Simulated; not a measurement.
# YCl6LiCs2, r2SCAN: a self-consistent calculation at fixed positions

Program: an electronic-structure code (development build), plane waves with its own PAW datasets. The cell is strained, with displaced atoms. It was generated, and needn't be a real material.

## Input

Lengths are in Å, energies in eV and positions fractional. Keys for the starting density, mixing and convergence are left out.

```yaml
crystal:
  lattice:
    - [-0.002201, 5.334091, 5.339763]
    - [5.335261, 0.001018, 5.336544]
    - [5.336531, 5.332142, -0.000251]
  atoms:
    - { symbol: "Y", position: [0.989849, 0.972865, 0.029716] }
    - { symbol: Cl, position: [0.777975, 0.25444, 0.217732] }
    - { symbol: Cl, position: [0.305544, 0.710448, 0.239053] }
    - { symbol: Cl, position: [0.282188, 0.727892, 0.72421] }
    - { symbol: Cl, position: [0.750141, 0.258275, 0.758907] }
    - { symbol: Cl, position: [0.283222, 0.237428, 0.72677] }
    - { symbol: Cl, position: [0.73798, 0.765528, 0.268613] }
    - { symbol: Li, position: [0.521745, 0.482993, 0.509969] }
    - { symbol: Cs, position: [0.2812, 0.268751, 0.210585] }
    - { symbol: Cs, position: [0.744768, 0.734712, 0.786022] }
kpoints:
  mp_grid: { grid: [3, 3, 3], shift: [0.0, 0.0, 0.0] }
magnetization:
  spin_polarized: false
scf:
  occupations: { method: fermi_dirac, width: 0.0152 }
  lower_state_search: "off"
hamiltonian:
  pseudopotentials: { kind: paw }
  xc: r2scan
basis:
  ecutwfc: 500
```

## Result

- Free energy: -21961.6160 eV per cell, -2196.1616 eV per atom (its zero depends on the PAW datasets)
- Energy extrapolated to zero smearing: -21961.6160 eV per cell
- Valence electrons: 74
- k-points at the start of the run: 14
- Spin: not polarised

Electrons near each atom are the smooth valence density's integral over a sphere (radii in Å: Y 1.40, Cl 1.28, Li 1.40, Cs 1.40). The spheres may overlap, only waves up to 11 Å⁻¹ are summed, and the values aren't ionic charges.

| Atom | Electrons |
|---|---|
| Y 1 | 8.72 |
| Cl 2 | 6.27 |
| Cl 3 | 6.23 |
| Cl 4 | 6.23 |
| Cl 5 | 6.24 |
| Cl 6 | 6.22 |
| Cl 7 | 6.29 |
| Li 8 | 2.55 |
| Cs 9 | 6.68 |
| Cs 10 | 6.68 |

Long-wave Fourier components of the smooth valence density, as its integral over the cell times exp(-iG·r), in electrons:

| h k l | d, Å | Re | Im |
|---|---|---|---|
| 1 0 0 | 6.164 | 0.69 | 1.33 |
| 0 0 1 | 6.161 | 8.55 | -1.20 |
| 1 1 1 | 6.161 | 6.78 | 0.45 |
| 0 1 0 | 6.159 | 2.91 | 0.90 |
| 1 1 0 | 5.338 | 9.72 | 1.40 |
| 0 1 1 | 5.337 | 9.55 | -1.54 |
| 1 0 1 | 5.333 | 9.90 | 0.68 |
| 1 0 -1 | 3.776 | 7.61 | 3.28 |
| 2 1 1 | 3.774 | 7.89 | 1.05 |
| 1 2 1 | 3.773 | 7.70 | 0.54 |
| 1 -1 0 | 3.773 | 8.50 | 2.38 |
| 1 1 2 | 3.772 | 7.54 | -3.80 |
| 0 1 -1 | 3.772 | 6.81 | 0.68 |
| 2 1 0 | 3.220 | 6.10 | 1.58 |

This state isn't known to be the ground state.
